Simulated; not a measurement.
# Ag2K2F8, PBEsol with spin-orbit coupling: a self-consistent calculation at fixed positions

Program: an electronic-structure code (development build), plane waves with its own PAW datasets. The cell is strained, with displaced atoms. It was generated, and needn't be a real material.

## Input

Lengths are in Å, energies in eV and positions fractional. Keys for the starting density, mixing and convergence are left out.

```yaml
crystal:
  lattice:
    - [0.057209, 5.806787, 0.092412]
    - [5.793775, 0.057209, -0.207577]
    - [3.130566, 2.8407, -5.767564]
  atoms:
    - { symbol: Ag, position: [0.528634, 0.001888, 0.978118] }
    - { symbol: Ag, position: [0.997456, 0.474054, 0.00294] }
    - { symbol: K, position: [0.226815, 0.271115, 0.516187] }
    - { symbol: K, position: [0.735298, 0.756757, 0.48002] }
    - { symbol: F, position: [0.809824, 0.300509, 0.744913] }
    - { symbol: F, position: [0.28045, 0.447849, 0.750685] }
    - { symbol: F, position: [0.430654, 0.96856, 0.770195] }
    - { symbol: F, position: [0.931084, 0.766366, 0.795188] }
    - { symbol: F, position: [0.70394, 0.572828, 0.202273] }
    - { symbol: F, position: [0.225432, 0.6581, 0.262657] }
    - { symbol: F, position: [0.994383, 0.198388, 0.265779] }
    - { symbol: F, position: [0.577965, 0.080179, 0.216993] }
kpoints:
  mp_grid: { grid: [4, 4, 3], shift: [0.5, 0.5, 0.0] }
magnetization:
  noncollinear: true
  spin_orbit: true
scf:
  occupations: { method: cold, width: 0.0193 }
hamiltonian:
  pseudopotentials: { kind: paw_fr }
  xc: pbesol
basis:
  ecutwfc: 420
```

## Result

- Free energy: -24481.3863 eV per cell, -2040.1155 eV per atom (its zero depends on the PAW datasets)
- Energy extrapolated to zero smearing: -24481.3863 eV per cell
- Valence electrons: 112
- k-points at the start of the run: 24
- Spin: spinor wavefunctions, with every site's spin moment under 0.01 μB

Electrons near each atom are the smooth valence density's integral over a sphere (radii in Å: Ag 1.40, K 1.40, F 0.96). The spheres may overlap, only waves up to 11 Å⁻¹ are summed, and the values aren't ionic charges.

| Atom | Electrons |
|---|---|
| Ag 1 | 18.25 |
| Ag 2 | 18.84 |
| K 3 | 8.02 |
| K 4 | 7.89 |
| F 5 | 6.66 |
| F 6 | 6.65 |
| F 7 | 6.67 |
| F 8 | 6.72 |
| F 9 | 6.62 |
| F 10 | 6.62 |
| F 11 | 6.75 |
| F 12 | 6.61 |

Long-wave Fourier components of the smooth valence density, as its integral over the cell times exp(-iG·r), in electrons:

| h k l | d, Å | Re | Im |
|---|---|---|---|
| 0 0 1 | 5.697 | 22.7 | 1.88 |
| 0 1 1 | 5.313 | 2.63 | 2.35 |
| 1 0 0 | 5.242 | 1.69 | 5.88 |
| 1 0 1 | 5.104 | 2.83 | 4.89 |
| 0 1 0 | 5.012 | -3.22 | -4.21 |
| 1 1 1 | 4.141 | -26.2 | -5.59 |
| 1 -1 0 | 4.053 | -28.3 | 9.94 |
| 1 -1 -1 | 3.423 | -41.1 | 0.14 |
| 1 1 2 | 3.395 | -40.8 | -4.79 |
| 1 1 0 | 3.305 | -37.6 | 1.51 |
| 0 1 2 | 3.285 | -4.09 | 6.90 |
| 1 0 -1 | 3.227 | -5.10 | 6.35 |
| 1 -1 1 | 3.193 | -31.2 | -3.32 |
| 1 0 2 | 3.131 | 1.72 | 2.73 |

This state isn't known to be the ground state.
